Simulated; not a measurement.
# Be2K2F8PbSe, a composed functional: a self-consistent calculation at fixed positions

Program: an electronic-structure code (development build), plane waves with its own PAW datasets. The cell is a crystal's, with a point defect. It was generated, and needn't be a real material.

## Input

Lengths are in Å, energies in eV and positions fractional. Keys for the starting density, mixing and convergence are left out.

```yaml
crystal:
  lattice:
    - [5.419803, 0.076024, 0.010203]
    - [-2.644063, 4.893958, -0.012724]
    - [-2.675174, 1.594949, 7.097608]
  atoms:
    - { symbol: Be, position: [0.380202, 0.606917, 0.213413] }
    - { symbol: Be, position: [0.594279, 0.413199, 0.793181] }
    - { symbol: K, position: [0.205644, 0.798949, 0.621578] }
    - { symbol: K, position: [0.81533, 0.261884, 0.358724] }
    - { symbol: F, position: [0.339882, 0.710486, 0.977147] }
    - { symbol: F, position: [0.709656, 0.348153, 0.017993] }
    - { symbol: Pb, position: [0.003432, 0.026633, 0.988905] }
    - { symbol: F, position: [0.2777, 0.715621, 0.294768] }
    - { symbol: F, position: [0.232681, 0.220918, 0.299373] }
    - { symbol: F, position: [0.737396, 0.700959, 0.29202] }
    - { symbol: F, position: [0.73572, 0.257789, 0.710076] }
    - { symbol: F, position: [0.251505, 0.273698, 0.707811] }
    - { symbol: F, position: [0.732219, 0.741466, 0.704769] }
    - { symbol: Se, position: [0.491461, 0.028765, 0.974108] }
kpoints:
  mp_grid: { grid: [4, 4, 3], shift: [0.5, 0.0, 0.0] }
magnetization:
  spin_polarized: false
scf:
  occupations: { method: gaussian, width: 0.1266 }
  lower_state_search: "off"
hamiltonian:
  pseudopotentials: { kind: paw }
  xc: { exchange: pbe, correlation: pbe }
basis:
  ecutwfc: 420
```

## Result

- Free energy: -27107.4114 eV per cell, -1936.2437 eV per atom (its zero depends on the PAW datasets)
- Energy extrapolated to zero smearing: -27107.4066 eV per cell
- Valence electrons: 108
- k-points at the start of the run: 24
- Spin: not polarised

Electrons near each atom are the smooth valence density's integral over a sphere (radii in Å: Be 1.31, K 1.40, F 0.96, Pb 1.40, Se 1.40). The spheres may overlap, only waves up to 11 Å⁻¹ are summed, and the values aren't ionic charges.

| Atom | Electrons |
|---|---|
| Be 1 | 4.98 |
| Be 2 | 4.54 |
| K 3 | 7.86 |
| K 4 | 7.89 |
| F 5 | 7.04 |
| F 6 | 6.94 |
| Pb 7 | 11.93 |
| F 8 | 6.83 |
| F 9 | 6.68 |
| F 10 | 6.72 |
| F 11 | 6.73 |
| F 12 | 6.75 |
| F 13 | 6.73 |
| Se 14 | 17.73 |

Long-wave Fourier components of the smooth valence density, as its integral over the cell times exp(-iG·r), in electrons:

| h k l | d, Å | Re | Im |
|---|---|---|---|
| 0 0 1 | 7.105 | 18.9 | 2.80 |
| 0 1 0 | 4.807 | 14.7 | -3.78 |
| 1 0 0 | 4.689 | -7.39 | -0.39 |
| 1 -1 -1 | 4.580 | -12.1 | -0.29 |
| 0 1 1 | 4.470 | 20.0 | 1.72 |
| 1 0 -1 | 4.377 | -8.15 | 4.00 |
| 1 -1 0 | 4.304 | -9.31 | -2.40 |
| 0 1 -1 | 3.625 | 12.7 | -7.75 |
| 1 0 1 | 3.571 | -12.6 | -1.78 |
| 0 0 2 | 3.553 | -1.39 | 5.82 |
| 1 -1 -2 | 3.514 | -13.5 | 0.13 |
| 0 1 2 | 3.220 | 21.9 | 1.59 |
| 1 0 -2 | 3.186 | -3.77 | 0.74 |
| 1 -1 1 | 3.164 | -3.54 | -1.63 |

This state isn't known to be the ground state.
